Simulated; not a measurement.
# BiN2Th2, PBE: a self-consistent calculation at fixed positions

Program: an electronic-structure code (development build), plane waves with its own PAW datasets. The cell is disordered. It was generated, and needn't be a real material.

## Input

Lengths are in Å, energies in eV and positions fractional. Keys for the starting density, mixing and convergence are left out.

```yaml
crystal:
  lattice:
    - [5.306566, 0.601235, 0.276018]
    - [0.478622, 4.707685, 0.1776]
    - [-0.388614, 0.427599, 4.695595]
  atoms:
    - { symbol: Bi, position: [0.048145, 0.697116, 0.37239] }
    - { symbol: "N", position: [0.203092, 0.322446, 0.051145] }
    - { symbol: "N", position: [0.287141, 0.21816, 0.44188] }
    - { symbol: Th, position: [0.390625, 0.796782, 0.886603] }
    - { symbol: Th, position: [0.799836, 0.225885, 0.663175] }
kpoints:
  mp_grid: { grid: [4, 4, 4], shift: [0.5, 0.5, 0.5] }
magnetization:
  spin_polarized: false
scf:
  occupations: { method: fermi_dirac }
  lower_state_search: "off"
hamiltonian:
  pseudopotentials: { kind: paw }
  xc: pbe
basis:
  ecutwfc: 420
```

## Result

- Free energy: -39628.3815 eV per cell, -7925.6763 eV per atom (its zero depends on the PAW datasets)
- Energy extrapolated to zero smearing: -39628.2920 eV per cell
- Valence electrons: 49
- k-points at the start of the run: 32
- Spin: not polarised

Electrons near each atom are the smooth valence density's integral over a sphere (radii in Å: Bi 1.40, N 1.02, Th 1.40). The spheres may overlap, only waves up to 11 Å⁻¹ are summed, and the values aren't ionic charges.

| Atom | Electrons |
|---|---|
| Bi 1 | 13.07 |
| N 2 | 4.53 |
| N 3 | 4.56 |
| Th 4 | 8.60 |
| Th 5 | 8.58 |

Long-wave Fourier components of the smooth valence density, as the integral over the cell of the density times exp(-iG·r), in electrons:

| h k l | d, Å | Re | Im |
|---|---|---|---|
| 1 0 0 | 5.218 | 7.94 | -9.58 |
| 0 0 1 | 4.692 | -6.03 | 0.04 |
| 0 1 0 | 4.589 | -1.50 | 2.38 |
| 1 1 0 | 3.892 | -0.18 | 4.37 |
| 1 0 -1 | 3.574 | -1.67 | 4.50 |
| 0 1 1 | 3.509 | 5.44 | 4.35 |
| 1 0 1 | 3.410 | -13.8 | -10.2 |
| 1 -1 0 | 3.125 | -6.22 | -1.82 |
| 1 1 1 | 3.107 | 8.47 | -0.80 |
| 0 1 -1 | 3.092 | -3.93 | -3.63 |
| 1 1 -1 | 2.895 | -8.90 | -13.1 |
| 1 -1 -1 | 2.749 | 8.16 | 10.4 |
| 2 0 0 | 2.609 | -1.19 | 0.23 |
| 2 1 0 | 2.516 | 1.07 | 14.7 |

This state isn't known to be the ground state.
